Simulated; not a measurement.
# Ce3GaBr3, a composed functional: a self-consistent calculation at fixed positions

Program: an electronic-structure code (development build), plane waves with its own PAW datasets. The cell is disordered. It was generated, and needn't be a real material.

## Input

Lengths are in Å, energies in eV and positions fractional. Keys for the starting density, mixing and convergence are left out.

```yaml
crystal:
  lattice:
    - [5.296102, 0.221481, -1.254849]
    - [-0.171376, 6.218205, 0.270889]
    - [-0.939067, -1.040142, 6.810593]
  atoms:
    - { symbol: Ce, position: [0.952412, 0.673068, 0.120906] }
    - { symbol: Ce, position: [0.305632, 0.894281, 0.828348] }
    - { symbol: Ce, position: [0.645004, 0.653321, 0.501261] }
    - { symbol: Ga, position: [0.698289, 0.258067, 0.80426] }
    - { symbol: Br, position: [0.86128, 0.123789, 0.335909] }
    - { symbol: Br, position: [0.194485, 0.412374, 0.612345] }
    - { symbol: Br, position: [0.369959, 0.378838, 0.018719] }
kpoints:
  mp_grid: { grid: [4, 3, 3], shift: [0.0, 0.5, 0.5] }
magnetization:
  spin_polarized: false
scf:
  occupations: { method: gaussian, width: 0.02 }
  lower_state_search: "off"
hamiltonian:
  pseudopotentials: { kind: paw }
  xc:
    exchange: { pbe: { weight: 1.0, kappa: 0.699, mu: 0.1733 } }
    correlation: pbe
basis:
  ecutwfc: 420
```

## Result

- Free energy: -31608.7190 eV per cell, -4515.5313 eV per atom (its zero depends on the PAW datasets)
- Energy extrapolated to zero smearing: -31608.7154 eV per cell
- Valence electrons: 70
- k-points at the start of the run: 19
- Spin: not polarised

Electrons near each atom are the smooth valence density's integral over a sphere (radii in Å: Ce 1.40, Ga 1.40, Br 1.40). The spheres may overlap, only waves up to 11 Å⁻¹ are summed, and the values aren't ionic charges.

| Atom | Electrons |
|---|---|
| Ce 1 | 9.31 |
| Ce 2 | 9.30 |
| Ce 3 | 9.28 |
| Ga 4 | 11.78 |
| Br 5 | 6.06 |
| Br 6 | 6.17 |
| Br 7 | 6.13 |

Long-wave Fourier components of the smooth valence density, as its integral over the cell times exp(-iG·r), in electrons:

| h k l | d, Å | Re | Im |
|---|---|---|---|
| 0 0 1 | 6.440 | 4.21 | 11.2 |
| 0 1 0 | 6.189 | -7.75 | -0.95 |
| 1 0 0 | 5.072 | -2.04 | 7.31 |
| 1 0 -1 | 4.959 | -2.51 | 5.75 |
| 0 1 -1 | 4.728 | -6.60 | -4.37 |
| 0 1 1 | 4.237 | 10.8 | -0.62 |
| 1 -1 0 | 3.995 | -5.17 | -4.91 |
| 1 1 -1 | 3.965 | -2.14 | 1.08 |
| 1 1 0 | 3.855 | 6.10 | 2.14 |
| 1 -1 -1 | 3.782 | -12.3 | 0.08 |
| 1 0 1 | 3.424 | 1.88 | -13.0 |
| 1 0 -2 | 3.321 | 3.41 | 2.76 |
| 0 0 2 | 3.220 | -2.95 | 4.14 |
| 1 -1 1 | 3.107 | -4.68 | -20.6 |

This state isn't known to be the ground state.
